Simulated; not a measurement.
# Na2Mn2O4, a composed functional: a self-consistent calculation at fixed positions

Program: an electronic-structure code (development build), plane waves with its own PAW datasets. The cell is a known structure type with other elements put in, then strained and with its atoms displaced. It was generated, and needn't be a real material.

## Input

Lengths are in Å, energies in eV and positions fractional. Keys for the starting density, mixing and convergence are left out.

```yaml
crystal:
  lattice:
    - [3.789209, -0.011456, -0.040105]
    - [1.911327, -5.525976, -0.031704]
    - [0.058526, -0.011649, -5.468212]
  atoms:
    - { symbol: Na, position: [0.338475, 0.369639, 0.745166] }
    - { symbol: Na, position: [0.697629, 0.620426, 0.257912] }
    - { symbol: Mn, position: [0.989178, 0.017559, 0.759603] }
    - { symbol: Mn, position: [0.015298, 0.962798, 0.257049] }
    - { symbol: O, position: [0.095303, 0.776507, 0.00947] }
    - { symbol: O, position: [0.88855, 0.242801, 0.501015] }
    - { symbol: O, position: [0.869566, 0.24868, 0.009984] }
    - { symbol: O, position: [0.104333, 0.75573, 0.49203] }
kpoints:
  mp_grid: { grid: [5, 3, 4], shift: [0.0, 0.5, 0.5] }
magnetization:
  spin_polarized: false
scf:
  occupations: { method: fermi_dirac, width: 0.0255 }
  lower_state_search: "off"
hamiltonian:
  pseudopotentials: { kind: paw }
  xc: { exchange: rpbe, correlation: lda }
basis:
  ecutwfc: 420
```

## Result

- Free energy: -13170.2272 eV per cell, -1646.2784 eV per atom (its zero depends on the PAW datasets)
- Energy extrapolated to zero smearing: -13170.2093 eV per cell
- Valence electrons: 72
- k-points at the start of the run: 30
- Spin: not polarised

Electrons near each atom are the smooth valence density's integral over a sphere (radii in Å: Na 1.40, Mn 1.40, O 0.95). The spheres may overlap, only waves up to 11 Å⁻¹ are summed, and the values aren't ionic charges.

| Atom | Electrons |
|---|---|
| Na 1 | 8.37 |
| Na 2 | 8.40 |
| Mn 3 | 15.19 |
| Mn 4 | 15.89 |
| O 5 | 5.76 |
| O 6 | 5.65 |
| O 7 | 5.63 |
| O 8 | 5.72 |

Long-wave Fourier components of the smooth valence density, as the integral over the cell of the density times exp(-iG·r), in electrons:

| h k l | d, Å | Re | Im |
|---|---|---|---|
| 0 1 0 | 5.520 | 16.0 | 1.07 |
| 0 0 1 | 5.467 | -0.46 | -0.93 |
| 0 1 1 | 3.893 | 15.8 | 0.16 |
| 0 1 -1 | 3.877 | -13.5 | -0.86 |
| 1 1 0 | 3.590 | 31.2 | 1.83 |
| 1 0 0 | 3.577 | 31.5 | 1.41 |
| 1 1 1 | 3.031 | -9.63 | 0.69 |
| 1 0 1 | 3.019 | 10.3 | -1.36 |
| 1 1 -1 | 2.972 | 11.3 | -0.56 |
| 1 0 -1 | 2.968 | -10.0 | 2.41 |
| 0 2 0 | 2.760 | 1.47 | 3.56 |
| 0 0 2 | 2.734 | -15.5 | 1.66 |
| 1 2 0 | 2.648 | 18.4 | 1.47 |
| 1 -1 0 | 2.632 | 20.3 | -4.09 |

This state isn't known to be the ground state. Spin polarisation was switched off, and a magnetic state may lie much lower.
